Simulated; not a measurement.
# B2Ca2N2, PBE: a self-consistent calculation at fixed positions

Program: an electronic-structure code (development build), plane waves with its own PAW datasets. The cell is a known structure type with other elements put in, at an estimated volume. It was generated, and needn't be a real material.

## Input

Lengths are in Å, energies in eV and positions fractional. Keys for the starting density, mixing and convergence are left out.

```yaml
crystal:
  lattice:
    - [3.333653, 0.0, 0.0]
    - [0.0, 3.333653, 0.0]
    - [0.0, 0.0, 7.057632]
  atoms:
    - { symbol: B, position: [0.0, 0.5, 0.0839] }
    - { symbol: B, position: [0.5, 0.0, 0.9161] }
    - { symbol: Ca, position: [0.0, 0.5, 0.6503] }
    - { symbol: Ca, position: [0.5, 0.0, 0.3497] }
    - { symbol: "N", position: [0.0, 0.5, 0.33] }
    - { symbol: "N", position: [0.5, 0.0, 0.67] }
kpoints:
  mp_grid: { grid: [5, 5, 3], shift: [0.5, 0.5, 0.0] }
magnetization:
  spin_polarized: false
scf:
  occupations: { method: fermi_dirac }
  lower_state_search: "off"
hamiltonian:
  pseudopotentials: { kind: paw }
  xc: pbe
basis:
  ecutwfc: 420
```

## Result

- Free energy: -4713.5653 eV per cell, -785.5942 eV per atom (its zero depends on the PAW datasets)
- Energy extrapolated to zero smearing: -4713.5540 eV per cell
- Valence electrons: 36
- k-points at the start of the run: 12
- Spin: not polarised

Electrons near each atom are the smooth valence density's integral over a sphere (radii in Å: B 1.15, Ca 1.40, N 1.02). The spheres may overlap, only waves up to 11 Å⁻¹ are summed, and the values aren't ionic charges.

| Atom | Electrons |
|---|---|
| B 1 | 2.31 |
| B 2 | 2.31 |
| Ca 3 | 8.86 |
| Ca 4 | 8.86 |
| N 5 | 4.87 |
| N 6 | 4.87 |

Long-wave Fourier components of the smooth valence density, as its integral over the cell times exp(-iG·r), in electrons:

| h k l | d, Å | Re | Im |
|---|---|---|---|
| 0 0 1 | 7.058 | -10.4 | 0.00 |
| 0 0 2 | 3.529 | -6.58 | 0.00 |
| 0 1 1 | 3.014 | 0.00 | -1.93 |
| 0 1 -1 | 3.014 | 0.00 | 1.93 |
| 1 0 1 | 3.014 | 0.00 | 1.93 |
| 1 0 -1 | 3.014 | 0.00 | -1.93 |
| 0 1 2 | 2.423 | 0.00 | 5.27 |
| 0 1 -2 | 2.423 | 0.00 | -5.27 |
| 1 0 2 | 2.423 | 0.00 | -5.27 |
| 1 0 -2 | 2.423 | 0.00 | 5.27 |
| 1 1 0 | 2.357 | -15.7 | 0.00 |
| 1 -1 0 | 2.357 | -15.7 | 0.00 |
| 0 0 3 | 2.353 | 14.3 | 0.00 |
| 1 1 1 | 2.236 | 6.32 | 0.00 |

This state isn't known to be the ground state.
